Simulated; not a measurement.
# Tb2Ge2S8K2, PBE: a self-consistent calculation at fixed positions

Program: an electronic-structure code (development build), plane waves with its own PAW datasets. The cell matches entry 8102887 of the Crystallography Open Database, at 1.020 times its volume per atom.

## Input

Lengths are in Å, energies in eV and positions fractional. Keys for the starting density, mixing and convergence are left out.

```yaml
crystal:
  lattice:
    - [6.513824, 0.0, 0.0]
    - [0.0, 6.688975, 0.0]
    - [-2.681137, 0.0, 8.255605]
  atoms:
    - { symbol: Tb, position: [0.22959, 0.13737, 0.55137] }
    - { symbol: Tb, position: [0.77041, 0.63737, 0.44863] }
    - { symbol: Ge, position: [0.2207, 0.6024, 0.32269] }
    - { symbol: Ge, position: [0.7793, 0.1024, 0.67731] }
    - { symbol: S, position: [0.0145, 0.872, 0.2949] }
    - { symbol: S, position: [0.9855, 0.372, 0.7051] }
    - { symbol: S, position: [0.0279, 0.8633, 0.7226] }
    - { symbol: S, position: [0.9721, 0.3633, 0.2774] }
    - { symbol: S, position: [0.5793, 0.101, 0.8377] }
    - { symbol: S, position: [0.4207, 0.601, 0.1623] }
    - { symbol: S, position: [0.5685, 0.0412, 0.4259] }
    - { symbol: S, position: [0.4315, 0.5412, 0.5741] }
    - { symbol: K, position: [0.2665, 0.117, 0.0638] }
    - { symbol: K, position: [0.7335, 0.617, 0.9362] }
kpoints:
  mp_grid: { grid: [3, 3, 2], shift: [0.5, 0.0, 0.0] }
magnetization:
  spin_polarized: false
scf:
  occupations: { method: fermi_dirac }
  lower_state_search: "off"
hamiltonian:
  pseudopotentials: { kind: paw }
  xc: pbe
basis:
  ecutwfc: 420
```

## Result

- Free energy: -38775.9089 eV per cell, -2769.7078 eV per atom (its zero depends on the PAW datasets)
- Energy extrapolated to zero smearing: -38775.0558 eV per cell
- Valence electrons: 132
- k-points at the start of the run: 8
- Spin: not polarised

Electrons near each atom are the smooth valence density's integral over a sphere (radii in Å: Tb 1.40, Ge 1.40, S 1.32, K 1.40). The spheres may overlap, only waves up to 11 Å⁻¹ are summed, and the values aren't ionic charges.

| Atom | Electrons |
|---|---|
| Tb 1 | 16.76 |
| Tb 2 | 16.76 |
| Ge 3 | 13.47 |
| Ge 4 | 13.47 |
| S 5 | 5.38 |
| S 6 | 5.38 |
| S 7 | 5.36 |
| S 8 | 5.36 |
| S 9 | 5.37 |
| S 10 | 5.37 |
| S 11 | 5.37 |
| S 12 | 5.37 |
| K 13 | 7.80 |
| K 14 | 7.80 |

Long-wave Fourier components of the smooth valence density, as its integral over the cell times exp(-iG·r), in electrons:

| h k l | d, Å | Re | Im |
|---|---|---|---|
| 0 0 1 | 8.256 | -38.6 | 0.00 |
| 1 0 0 | 6.195 | 9.08 | 0.00 |
| 1 0 -1 | 5.908 | 10.5 | 0.00 |
| 0 1 1 | 5.197 | 19.8 | 21.7 |
| 0 1 -1 | 5.197 | -19.8 | -21.7 |
| 1 1 0 | 4.545 | -12.5 | -5.53 |
| 1 -1 0 | 4.545 | 12.5 | -5.53 |
| 1 1 -1 | 4.428 | 6.74 | -2.09 |
| 1 -1 -1 | 4.428 | -6.74 | -2.09 |
| 1 0 1 | 4.352 | -24.4 | 0.00 |
| 0 0 2 | 4.128 | 4.75 | 0.00 |
| 1 0 -2 | 4.063 | -0.88 | 0.00 |
| 1 1 1 | 3.648 | 6.88 | 2.19 |
| 1 -1 1 | 3.648 | -6.88 | 2.19 |

This state isn't known to be the ground state.
